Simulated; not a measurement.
# Sc4Au3Cd, LDA: a self-consistent calculation at fixed positions

Program: an electronic-structure code (development build), plane waves with its own PAW datasets. The cell is a stack of two films. It was generated, and needn't be a real material.

## Input

Lengths are in Å, energies in eV and positions fractional. Keys for the starting density, mixing and convergence are left out.

```yaml
crystal:
  lattice:
    - [3.526212, -0.024271, 0.018322]
    - [0.024271, -3.539515, -0.002049]
    - [0.070489, 0.007884, 13.533091]
  atoms:
    - { symbol: Sc, position: [0.282756, 0.56136, 0.055834] }
    - { symbol: Sc, position: [0.278204, 0.550885, 0.263504] }
    - { symbol: Sc, position: [0.31975, 0.598279, 0.477419] }
    - { symbol: Au, position: [0.739643, 0.046596, 0.151237] }
    - { symbol: Au, position: [0.762943, 0.047816, 0.377345] }
    - { symbol: Au, position: [0.784291, 0.025275, 0.595251] }
    - { symbol: Cd, position: [0.523124, 0.927261, 0.915973] }
    - { symbol: Sc, position: [0.024152, 0.456045, 0.75097] }
kpoints:
  mp_grid: { grid: [5, 5, 2], shift: [0.5, 0.5, 0.5] }
magnetization:
  spin_polarized: false
scf:
  occupations: { method: fermi_dirac }
  lower_state_search: "off"
hamiltonian:
  pseudopotentials: { kind: paw }
  xc: lda
basis:
  ecutwfc: 420
```

## Result

- Free energy: -55072.0514 eV per cell, -6884.0064 eV per atom (its zero depends on the PAW datasets)
- Energy extrapolated to zero smearing: -55071.9161 eV per cell
- Valence electrons: 121
- k-points at the start of the run: 25
- Spin: not polarised

Electrons near each atom are the smooth valence density's integral over a sphere (radii in Å: Sc 1.40, Au 1.40, Cd 1.40). The spheres may overlap, only waves up to 11 Å⁻¹ are summed, and the values aren't ionic charges.

| Atom | Electrons |
|---|---|
| Sc 1 | 9.76 |
| Sc 2 | 9.65 |
| Sc 3 | 9.64 |
| Au 4 | 18.02 |
| Au 5 | 18.02 |
| Au 6 | 17.86 |
| Cd 7 | 18.86 |
| Sc 8 | 9.32 |

Long-wave Fourier components of the smooth valence density, as its integral over the cell times exp(-iG·r), in electrons:

| h k l | d, Å | Re | Im |
|---|---|---|---|
| 0 0 1 | 13.533 | -2.30 | -12.8 |
| 0 0 2 | 6.766 | 7.76 | -0.92 |
| 0 0 3 | 4.511 | -2.59 | 4.93 |
| 0 1 0 | 3.539 | 25.9 | 3.91 |
| 1 0 0 | 3.526 | -10.5 | 20.0 |
| 0 1 -1 | 3.425 | 1.36 | 8.00 |
| 0 1 1 | 3.423 | -3.14 | 4.21 |
| 1 0 1 | 3.421 | -12.1 | -6.78 |
| 1 0 -1 | 3.403 | -16.5 | -13.2 |
| 0 0 4 | 3.383 | -19.7 | 6.81 |
| 1 0 2 | 3.140 | -7.15 | -14.2 |
| 0 1 -2 | 3.138 | 16.4 | 7.11 |
| 0 1 2 | 3.135 | 3.06 | 10.1 |
| 1 0 -2 | 3.114 | -21.7 | 11.1 |

This state isn't known to be the ground state.
